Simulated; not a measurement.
# Cr2O2Br2, PBE: a self-consistent calculation at fixed positions

Program: an electronic-structure code (development build), plane waves with its own PAW datasets. The cell matches entry 1534386 of the Crystallography Open Database, at 0.970 times its volume per atom.

## Input

Lengths are in Å, energies in eV and positions fractional. Keys for the starting density, mixing and convergence are left out.

```yaml
crystal:
  lattice:
    - [3.82392446, 0.0, 0.0]
    - [0.0, 3.19930724, 0.0]
    - [0.0, 0.0, 8.27543579]
  atoms:
    - { symbol: Cr, position: [0.25, 0.25, 0.102], spin: 3, spin_axis: [1.0, 0.0, 0.0] }
    - { symbol: Cr, position: [0.75, 0.75, 0.898], spin: 3, spin_axis: [1.0, 0.0, 0.0] }
    - { symbol: O, position: [0.25, 0.75, 0.965] }
    - { symbol: O, position: [0.75, 0.25, 0.035] }
    - { symbol: Br, position: [0.25, 0.75, 0.32] }
    - { symbol: Br, position: [0.75, 0.25, 0.68] }
kpoints:
  mp_grid: { grid: [5, 6, 2], shift: [0.5, 0.0, 0.0] }
magnetization:
  noncollinear: true
  spin_orbit: false
scf:
  occupations: { method: fermi_dirac }
hamiltonian:
  pseudopotentials: { kind: paw }
  xc: pbe
basis:
  ecutwfc: 420
```

## Result

- Free energy: -13459.8120 eV per cell, -2243.3020 eV per atom (its zero depends on the PAW datasets)
- Energy extrapolated to zero smearing: -13459.8100 eV per cell
- Valence electrons: 54
- k-points at the start of the run: 24
- Spin: spinor wavefunctions
- Total spin moment of the cell: about (6.0, 0.0, 0.0) μB

Electrons near each atom are the smooth valence density's integral over a sphere (radii in Å: Cr 1.40, O 0.95, Br 1.40). The spheres may overlap, only waves up to 11 Å⁻¹ are summed, and the values aren't ionic charges. The spin moments are the program's own, under a smooth weight round each atom that overlaps its neighbours', so an atom can show some of a neighbour's spin and they needn't add up to the total.

| Atom | Electrons | Spin moment (x, y, z), μB |
|---|---|---|
| Cr 1 | 14.01 | 2.59, 0.00, 0.00 |
| Cr 2 | 14.01 | 2.59, 0.00, 0.00 |
| O 3 | 5.78 | 0.53, 0.00, 0.00 |
| O 4 | 5.78 | 0.53, 0.00, 0.00 |
| Br 5 | 6.20 | 0.06, 0.00, 0.00 |
| Br 6 | 6.20 | 0.06, 0.00, 0.00 |

Long-wave Fourier components of the smooth valence density, as its integral over the cell times exp(-iG·r), in electrons:

| h k l | d, Å | Re | Im |
|---|---|---|---|
| 0 0 1 | 8.275 | 26.9 | 0.00 |
| 0 0 2 | 4.138 | 9.87 | 0.00 |
| 1 0 1 | 3.471 | -16.5 | 0.00 |
| 1 0 -1 | 3.471 | 16.5 | 0.00 |
| 0 1 1 | 2.984 | -7.87 | 0.00 |
| 0 1 -1 | 2.984 | 7.87 | 0.00 |
| 1 0 2 | 2.808 | -9.73 | 0.00 |
| 1 0 -2 | 2.808 | 9.73 | 0.00 |
| 0 0 3 | 2.759 | 5.26 | 0.00 |
| 0 1 2 | 2.531 | -22.2 | 0.00 |
| 0 1 -2 | 2.531 | 22.2 | 0.00 |
| 1 1 0 | 2.454 | -4.91 | 0.00 |
| 1 -1 0 | 2.454 | 4.91 | 0.00 |
| 1 1 1 | 2.353 | -6.60 | 0.00 |

This state isn't known to be the ground state.
